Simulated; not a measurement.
# Al2HgSe4, a composed functional: a self-consistent calculation at fixed positions

Program: an electronic-structure code (development build), plane waves with its own PAW datasets. The cell is strained, with displaced atoms. It was generated, and needn't be a real material.

## Input

Lengths are in Å, energies in eV and positions fractional. Keys for the starting density, mixing and convergence are left out.

```yaml
crystal:
  lattice:
    - [0.000969, 5.624039, 0.001184]
    - [5.625432, 0.000969, -0.003157]
    - [2.81617, 2.81139, -5.288008]
  atoms:
    - { symbol: Al, position: [0.734293, 0.258647, 0.500297] }
    - { symbol: Hg, position: [0.992172, 0.998981, 0.000216] }
    - { symbol: Se, position: [0.395223, 0.424825, 0.730613] }
    - { symbol: Se, position: [0.591725, 0.126302, 0.276215] }
    - { symbol: Se, position: [0.879975, 0.860925, 0.722914] }
    - { symbol: Se, position: [0.15011, 0.606469, 0.270349] }
    - { symbol: Al, position: [0.501896, 0.506338, 0.002115] }
kpoints:
  mp_grid: { grid: [4, 4, 4], shift: [0.0, 0.0, 0.5] }
magnetization:
  spin_polarized: false
scf:
  occupations: { method: cold, width: 0.1846 }
  lower_state_search: "off"
hamiltonian:
  pseudopotentials: { kind: paw }
  xc: { exchange: { rpbe: 0.14, pbe: 0.86 }, correlation: lda }
basis:
  ecutwfc: 420
```

## Result

- Free energy: -37049.6260 eV per cell, -5292.8037 eV per atom (its zero depends on the PAW datasets)
- Energy extrapolated to zero smearing: -37049.6260 eV per cell
- Valence electrons: 90
- k-points at the start of the run: 32
- Spin: not polarised

Electrons near each atom are the smooth valence density's integral over a sphere (radii in Å: Al 1.40, Hg 1.40, Se 1.40). The spheres may overlap, only waves up to 11 Å⁻¹ are summed, and the values aren't ionic charges.

| Atom | Electrons |
|---|---|
| Al 1 | 2.29 |
| Hg 2 | 18.73 |
| Se 3 | 15.26 |
| Se 4 | 15.29 |
| Se 5 | 15.24 |
| Se 6 | 15.25 |
| Al 7 | 2.52 |

Long-wave Fourier components of the smooth valence density, as its integral over the cell times exp(-iG·r), in electrons:

| h k l | d, Å | Re | Im |
|---|---|---|---|
| 0 0 1 | 5.287 | 8.75 | -0.04 |
| 0 1 1 | 4.969 | 9.45 | -1.09 |
| 1 0 0 | 4.966 | 10.5 | -0.31 |
| 1 0 1 | 4.965 | 11.0 | 1.37 |
| 0 1 0 | 4.964 | 10.3 | 1.67 |
| 1 1 1 | 3.978 | 15.7 | 0.13 |
| 1 -1 0 | 3.977 | 15.4 | 2.05 |
| 1 -1 -1 | 3.180 | 14.4 | -43.4 |
| 1 1 2 | 3.179 | 11.7 | -43.1 |
| 1 1 0 | 3.178 | 16.7 | 44.8 |
| 1 -1 1 | 3.176 | 14.2 | 44.6 |
| 0 1 2 | 2.988 | 18.3 | -2.17 |
| 1 0 -1 | 2.987 | 16.1 | -1.95 |
| 1 0 2 | 2.986 | 16.5 | 1.38 |

This state isn't known to be the ground state.
